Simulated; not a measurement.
# U2O8Mg2, r2SCAN: a self-consistent calculation at fixed positions

Program: an electronic-structure code (development build), plane waves with its own PAW datasets. The cell matches entry 2311029 of the Crystallography Open Database, at 1.000 times its volume per atom.

## Input

Lengths are in Å, energies in eV and positions fractional. Keys for the starting density, mixing and convergence are left out.

```yaml
crystal:
  lattice:
    - [-3.26, 3.2975, 3.462]
    - [3.26, -3.2975, 3.462]
    - [3.26, 3.2975, -3.462]
  atoms:
    - { symbol: U, position: [0.2722, 0.25, 0.0222] }
    - { symbol: U, position: [0.7278, 0.75, 0.9778] }
    - { symbol: O, position: [0.272, 0.545, 0.317] }
    - { symbol: O, position: [0.728, 0.455, 0.683] }
    - { symbol: O, position: [0.728, 0.045, 0.273] }
    - { symbol: O, position: [0.272, 0.955, 0.727] }
    - { symbol: O, position: [0.188, 0.988, 0.2] }
    - { symbol: O, position: [0.288, 0.488, 0.8] }
    - { symbol: O, position: [0.812, 0.012, 0.8] }
    - { symbol: O, position: [0.712, 0.512, 0.2] }
    - { symbol: Mg, position: [0.5, 0.0, 0.5] }
    - { symbol: Mg, position: [0.0, 0.5, 0.5] }
kpoints:
  mp_grid: { grid: [4, 4, 4], shift: [0.5, 0.5, 0.5] }
magnetization:
  spin_polarized: false
scf:
  occupations: { method: fermi_dirac, width: 0.0552 }
  lower_state_search: standard
hamiltonian:
  pseudopotentials: { kind: paw }
  xc: r2scan
basis:
  ecutwfc: 500
```

## Result

- Free energy: -36617.2562 eV per cell, -3051.4380 eV per atom (its zero depends on the PAW datasets)
- Energy extrapolated to zero smearing: -36617.2562 eV per cell
- Valence electrons: 96
- k-points at the start of the run: 17
- Spin: not polarised

Electrons near each atom are the smooth valence density's integral over a sphere (radii in Å: U 1.40, O 0.95, Mg 1.40). The spheres may overlap, only waves up to 11 Å⁻¹ are summed, and the values aren't ionic charges.

| Atom | Electrons |
|---|---|
| U 1 | 11.60 |
| U 2 | 11.60 |
| O 3 | 5.81 |
| O 4 | 5.81 |
| O 5 | 5.81 |
| O 6 | 5.81 |
| O 7 | 5.78 |
| O 8 | 5.78 |
| O 9 | 5.78 |
| O 10 | 5.78 |
| Mg 11 | 9.47 |
| Mg 12 | 9.47 |

Long-wave Fourier components of the smooth valence density, as the integral over the cell of the density times exp(-iG·r), in electrons:

| h k l | d, Å | Re | Im |
|---|---|---|---|
| 0 1 -1 | 4.775 | 3.95 | 0.00 |
| 1 0 0 | 4.775 | -3.95 | 0.00 |
| 0 0 1 | 4.637 | 1.95 | 0.00 |
| 1 -1 0 | 4.637 | 1.95 | 0.00 |
| 1 1 -1 | 3.462 | 1.77 | 0.00 |
| 1 -1 1 | 3.297 | 29.3 | 0.00 |
| 1 -1 -1 | 3.260 | 29.6 | 0.00 |
| 0 2 -1 | 2.774 | -12.9 | 0.00 |
| 1 1 0 | 2.774 | -12.9 | 0.00 |
| 1 1 -2 | 2.774 | -12.9 | 0.00 |
| 2 0 -1 | 2.774 | -12.9 | 0.00 |
| 0 1 -2 | 2.708 | 0.47 | 0.00 |
| 1 0 1 | 2.708 | -0.47 | 0.00 |
| 1 -2 1 | 2.708 | 0.47 | 0.00 |

This state isn't known to be the ground state.
